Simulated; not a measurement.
# S8Pd8, PBE: a self-consistent calculation at fixed positions

Program: an electronic-structure code (development build), plane waves with its own PAW datasets. The cell is a slab in vacuum. It was generated, and needn't be a real material.

## Input

Lengths are in Å, energies in eV and positions fractional. Keys for the starting density, mixing and convergence are left out.

```yaml
crystal:
  lattice:
    - [10.975565, 0.0, 0.0]
    - [0.673459, -3.82389, 0.0]
    - [0.0, 0.0, 23.51679542]
  atoms:
    - { symbol: S, position: [0.237287, 0.371121, 0.37754145] }
    - { symbol: S, position: [0.792556, 0.620112, 0.44281662] }
    - { symbol: S, position: [0.336915, 0.824522, 0.51268754] }
    - { symbol: S, position: [0.889597, 0.02973, 0.57976363] }
    - { symbol: S, position: [0.491946, 0.768553, 0.3909002] }
    - { symbol: S, position: [0.049678, 0.977377, 0.45327976] }
    - { symbol: S, position: [0.593829, 0.207454, 0.51995966] }
    - { symbol: S, position: [0.154437, 0.416718, 0.58910283] }
    - { symbol: Pd, position: [0.871828, 0.049657, 0.38164639] }
    - { symbol: Pd, position: [0.420938, 0.284391, 0.45049416] }
    - { symbol: Pd, position: [0.967623, 0.531868, 0.51728252] }
    - { symbol: Pd, position: [0.51873, 0.742502, 0.58690035] }
    - { symbol: Pd, position: [0.646807, 0.166853, 0.41455592] }
    - { symbol: Pd, position: [0.194948, 0.397464, 0.48558001] }
    - { symbol: Pd, position: [0.747815, 0.617573, 0.55233838] }
    - { symbol: Pd, position: [0.29706, 0.845151, 0.62245855] }
kpoints:
  mp_grid: { grid: [2, 5, 1], shift: [0.5, 0.0, 0.0] }
magnetization:
  spin_polarized: false
scf:
  occupations: { method: fermi_dirac }
hamiltonian:
  pseudopotentials: { kind: paw }
  xc: pbe
basis:
  ecutwfc: 420
efield:
  axis: 3
  dipole_correction: true
```

## Result

- Free energy: -62994.7811 eV per cell, -3937.1738 eV per atom (its zero depends on the PAW datasets)
- Energy extrapolated to zero smearing: -62994.5549 eV per cell
- Valence electrons: 192
- k-points at the start of the run: 5
- Spin: not polarised

Electrons near each atom are the smooth valence density's integral over a sphere (radii in Å: S 1.32, Pd 1.40). The spheres may overlap, only waves up to 11 Å⁻¹ are summed, and the values aren't ionic charges.

| Atom | Electrons |
|---|---|
| S 1 | 4.94 |
| S 2 | 5.22 |
| S 3 | 5.19 |
| S 4 | 5.14 |
| S 5 | 5.13 |
| S 6 | 5.12 |
| S 7 | 5.20 |
| S 8 | 5.11 |
| Pd 9 | 17.11 |
| Pd 10 | 17.36 |
| Pd 11 | 17.33 |
| Pd 12 | 17.14 |
| Pd 13 | 17.27 |
| Pd 14 | 17.35 |
| Pd 15 | 17.25 |
| Pd 16 | 17.06 |

Long-wave Fourier components of the smooth valence density, as its integral over the cell times exp(-iG·r), in electrons:

| h k l | d, Å | Re | Im |
|---|---|---|---|
| 0 0 1 | 23.517 | -168 | -3.38 |
| 0 0 2 | 11.758 | 107 | 4.58 |
| 1 0 0 | 10.809 | -11.7 | 3.08 |
| 1 0 1 | 9.821 | 22.8 | -8.45 |
| 1 0 -1 | 9.821 | -4.86 | 1.72 |
| 1 0 2 | 7.958 | -19.0 | 8.60 |
| 1 0 -2 | 7.958 | 16.0 | -2.69 |
| 0 0 3 | 7.839 | -37.5 | -3.00 |
| 1 0 3 | 6.346 | -1.77 | 0.59 |
| 1 0 -3 | 6.346 | -15.6 | 0.77 |
| 0 0 4 | 5.879 | -14.1 | -0.12 |
| 2 0 0 | 5.405 | -8.78 | 13.8 |
| 2 0 1 | 5.267 | 7.03 | -12.7 |
| 2 0 -1 | 5.267 | 4.32 | -6.19 |

This state isn't known to be the ground state.
